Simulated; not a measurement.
# Al2S16P2Pb2Ge2Li4, a composed functional: a self-consistent calculation at fixed positions

Program: an electronic-structure code (development build), plane waves with its own PAW datasets. The cell is a stack of two films. It was generated, and needn't be a real material.

## Input

Lengths are in Å, energies in eV and positions fractional. Keys for the starting density, mixing and convergence are left out.

```yaml
crystal:
  lattice:
    - [6.230583, -0.048485, -0.000979]
    - [0.067179, -8.790938, 0.088513]
    - [-0.002094, -0.136552, 13.175499]
  atoms:
    - { symbol: Al, position: [0.0126, 0.63165, 0.266715] }
    - { symbol: S, position: [0.703011, 0.266531, 0.386582] }
    - { symbol: S, position: [0.336334, 0.232786, 0.1621] }
    - { symbol: S, position: [0.737813, 0.03507, 0.144882] }
    - { symbol: S, position: [0.298656, 0.997055, 0.385619] }
    - { symbol: Al, position: [0.508343, 0.115707, 0.272419] }
    - { symbol: S, position: [0.256663, 0.780178, 0.187561] }
    - { symbol: S, position: [0.772925, 0.751697, 0.356279] }
    - { symbol: S, position: [0.247595, 0.501433, 0.360934] }
    - { symbol: S, position: [0.818873, 0.486329, 0.181118] }
    - { symbol: P, position: [0.508947, 0.136945, 0.050539] }
    - { symbol: P, position: [0.539655, 0.623445, 0.262755] }
    - { symbol: Pb, position: [0.807785, 0.850242, 0.512002] }
    - { symbol: Pb, position: [0.295761, 0.353459, 0.761969] }
    - { symbol: Ge, position: [0.788742, 0.343114, 0.519368] }
    - { symbol: Ge, position: [0.295508, 0.852593, 0.767209] }
    - { symbol: S, position: [0.098668, 0.703644, 0.67745] }
    - { symbol: S, position: [0.634901, 0.192506, 0.915468] }
    - { symbol: S, position: [0.4761, 0.006086, 0.671989] }
    - { symbol: S, position: [0.988893, 0.495671, 0.91928] }
    - { symbol: S, position: [0.018892, 0.191662, 0.612199] }
    - { symbol: S, position: [0.487318, 0.680173, 0.868283] }
    - { symbol: S, position: [0.604943, 0.516387, 0.60276] }
    - { symbol: S, position: [0.124816, 0.009373, 0.863317] }
    - { symbol: Li, position: [0.321524, 0.593948, 0.518735] }
    - { symbol: Li, position: [0.789695, 0.102137, 0.757973] }
    - { symbol: Li, position: [0.32246, 0.105258, 0.499937] }
    - { symbol: Li, position: [0.787386, 0.594983, 0.764833] }
kpoints:
  mp_grid: { grid: [3, 2, 2], shift: [0.0, 0.0, 0.5] }
magnetization:
  spin_polarized: false
scf:
  occupations: { method: fermi_dirac }
  lower_state_search: "off"
hamiltonian:
  pseudopotentials: { kind: paw }
  xc: { exchange: { b88: 0.39, slater: 0.61 }, correlation: lyp }
basis:
  ecutwfc: 420
```

## Result

- Free energy: -49079.6522 eV per cell, -1752.8447 eV per atom (its zero depends on the PAW datasets)
- Energy extrapolated to zero smearing: -49079.4674 eV per cell
- Valence electrons: 180
- k-points at the start of the run: 6
- Spin: not polarised

Electrons near each atom are the smooth valence density's integral over a sphere (radii in Å: Al 1.40, S 1.32, P 1.39, Pb 1.40, Ge 1.40, Li 1.40). The spheres may overlap, only waves up to 11 Å⁻¹ are summed, and the values aren't ionic charges.

| Atom | Electrons |
|---|---|
| Al 1 | 2.87 |
| S 2 | 5.56 |
| S 3 | 5.56 |
| S 4 | 5.38 |
| S 5 | 5.40 |
| Al 6 | 2.63 |
| S 7 | 5.18 |
| S 8 | 5.66 |
| S 9 | 5.31 |
| S 10 | 5.26 |
| P 11 | 5.16 |
| P 12 | 4.30 |
| Pb 13 | 12.00 |
| Pb 14 | 11.76 |
| Ge 15 | 13.41 |
| Ge 16 | 13.50 |
| S 17 | 5.32 |
| S 18 | 5.31 |
| S 19 | 5.34 |
| S 20 | 4.87 |
| S 21 | 5.22 |
| S 22 | 5.10 |
| S 23 | 5.32 |
| S 24 | 5.23 |
| Li 25 | 2.93 |
| Li 26 | 2.74 |
| Li 27 | 3.52 |
| Li 28 | 2.79 |

Long-wave Fourier components of the smooth valence density, as its integral over the cell times exp(-iG·r), in electrons:

| h k l | d, Å | Re | Im |
|---|---|---|---|
| 0 0 1 | 13.174 | -27.5 | 19.4 |
| 0 1 0 | 8.789 | 1.25 | -2.14 |
| 0 1 1 | 7.381 | 3.44 | 1.08 |
| 0 1 -1 | 7.243 | 4.42 | -6.60 |
| 0 0 2 | 6.587 | -15.4 | 3.09 |
| 1 0 0 | 6.230 | -10.8 | 0.10 |
| 1 0 -1 | 5.633 | -25.9 | -19.5 |
| 1 0 1 | 5.631 | 12.0 | -16.4 |
| 0 1 2 | 5.323 | -5.10 | -16.7 |
| 0 1 -2 | 5.220 | 7.13 | -12.1 |
| 1 1 0 | 5.120 | 2.68 | -3.36 |
| 1 -1 0 | 5.046 | -15.1 | -12.0 |
| 1 1 1 | 4.791 | 3.71 | 11.5 |
| 1 1 -1 | 4.754 | -12.5 | -2.19 |

This state isn't known to be the ground state.
